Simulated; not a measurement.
# F4O4Co4Pb8, PBE +U: a self-consistent calculation at fixed positions

Program: an electronic-structure code (development build), plane waves with its own PAW datasets. The cell is a known structure type with other elements put in, at an estimated volume. It was generated, and needn't be a real material.

## Input

Lengths are in Å, energies in eV and positions fractional. Keys for the starting density, mixing and convergence are left out.

```yaml
crystal:
  lattice:
    - [-5.47166409, -5.44769302, 0.0]
    - [-5.47166409, 5.44769302, 0.0]
    - [0.0, 2.72384651, 5.9647904]
  atoms:
    - { symbol: F, position: [0.375, 0.125, 0.5], spin: 0.0 }
    - { symbol: F, position: [0.875, 0.625, 0.5], spin: 0.0 }
    - { symbol: F, position: [0.125, 0.375, 0.5], spin: 0.0 }
    - { symbol: F, position: [0.625, 0.875, 0.5], spin: 0.0 }
    - { symbol: O, position: [0.125, 0.875, 0.5], spin: 0.0 }
    - { symbol: O, position: [0.625, 0.375, 0.5], spin: 0.0 }
    - { symbol: O, position: [0.375, 0.625, 0.5], spin: 0.0 }
    - { symbol: O, position: [0.875, 0.125, 0.5], spin: 0.0 }
    - { symbol: Co, position: [0.01365, 0.76365, 0.0], spin: 3.0 }
    - { symbol: Co, position: [0.51365, 0.26365, 0.0], spin: 3.0 }
    - { symbol: Co, position: [0.48635, 0.73635, 0.0], spin: 3.0 }
    - { symbol: Co, position: [0.98635, 0.23635, 0.0], spin: 3.0 }
    - { symbol: Pb, position: [0.338025, 0.441515, 0.29302], spin: 0.0 }
    - { symbol: Pb, position: [0.838025, 0.941515, 0.29302], spin: 0.0 }
    - { symbol: Pb, position: [0.308485, 0.911975, 0.29302], spin: 0.0 }
    - { symbol: Pb, position: [0.808485, 0.411975, 0.29302], spin: 0.0 }
    - { symbol: Pb, position: [0.191515, 0.588025, 0.70698], spin: 0.0 }
    - { symbol: Pb, position: [0.691515, 0.088025, 0.70698], spin: 0.0 }
    - { symbol: Pb, position: [0.161975, 0.058485, 0.70698], spin: 0.0 }
    - { symbol: Pb, position: [0.661975, 0.558485, 0.70698], spin: 0.0 }
kpoints:
  mp_grid: { grid: [3, 3, 3], shift: [0.5, 0.5, 0.5] }
magnetization:
  spin_polarized: true
scf:
  occupations: { method: fermi_dirac }
hamiltonian:
  pseudopotentials: { kind: paw }
  xc: pbe
  hubbard:
    projectors: all-electron-ortho-atomic
    sites: [{ species: Co, l: d, u_eff: 3.62 }]
basis:
  ecutwfc: 420
```

## Result

- Free energy: -121241.9257 eV per cell, -6062.0963 eV per atom (its zero depends on the PAW datasets)
- Energy extrapolated to zero smearing: -121241.8956 eV per cell
- Valence electrons: 232
- k-points at the start of the run: 14 (the crystal's symmetry wasn't imposed)
- Spin: collinear

Electrons near each atom are the smooth valence density's integral over a sphere (radii in Å: F 0.96, O 0.95, Co 1.39, Pb 1.40). The spheres may overlap, only waves up to 11 Å⁻¹ are summed, and the values aren't ionic charges. The spin moments are the program's own, from other spheres that don't overlap.

| Atom | Electrons | Spin moment, μB |
|---|---|---|
| F 1 | 6.72 | 0.00 |
| F 2 | 6.72 | 0.00 |
| F 3 | 6.72 | 0.00 |
| F 4 | 6.72 | 0.00 |
| O 5 | 5.74 | 0.01 |
| O 6 | 5.74 | 0.01 |
| O 7 | 5.74 | 0.01 |
| O 8 | 5.74 | 0.01 |
| Co 9 | 16.05 | 2.00 |
| Co 10 | 16.05 | 2.00 |
| Co 11 | 16.05 | 2.00 |
| Co 12 | 16.05 | 2.00 |
| Pb 13 | 12.07 | 0.00 |
| Pb 14 | 12.07 | 0.00 |
| Pb 15 | 12.07 | 0.00 |
| Pb 16 | 12.07 | 0.00 |
| Pb 17 | 12.07 | 0.00 |
| Pb 18 | 12.07 | 0.00 |
| Pb 19 | 12.07 | 0.00 |
| Pb 20 | 12.07 | 0.00 |

Long-wave Fourier components of the smooth valence density, as its integral over the cell times exp(-iG·r), in electrons:

| h k l | d, Å | Re | Im |
|---|---|---|---|
| 0 0 1 | 5.965 | -10.7 | 0.00 |
| 1 1 0 | 5.472 | 23.1 | 0.00 |
| 1 1 1 | 4.032 | 10.0 | 0.00 |
| 1 1 -1 | 4.032 | 10.0 | 0.00 |
| 0 2 0 | 3.673 | -11.3 | -0.01 |
| 0 2 1 | 3.673 | -11.3 | -0.01 |
| 2 0 0 | 3.673 | 11.3 | -0.01 |
| 2 0 -1 | 3.673 | 11.3 | -0.01 |
| 0 0 2 | 2.982 | 38.8 | 0.00 |
| 0 2 2 | 2.770 | -97.7 | 0.01 |
| 0 2 -1 | 2.770 | -97.7 | 0.01 |
| 2 0 1 | 2.770 | 97.7 | 0.01 |
| 2 0 -2 | 2.770 | 97.7 | 0.01 |
| 2 2 0 | 2.736 | -57.7 | 0.00 |

This state isn't known to be the ground state.
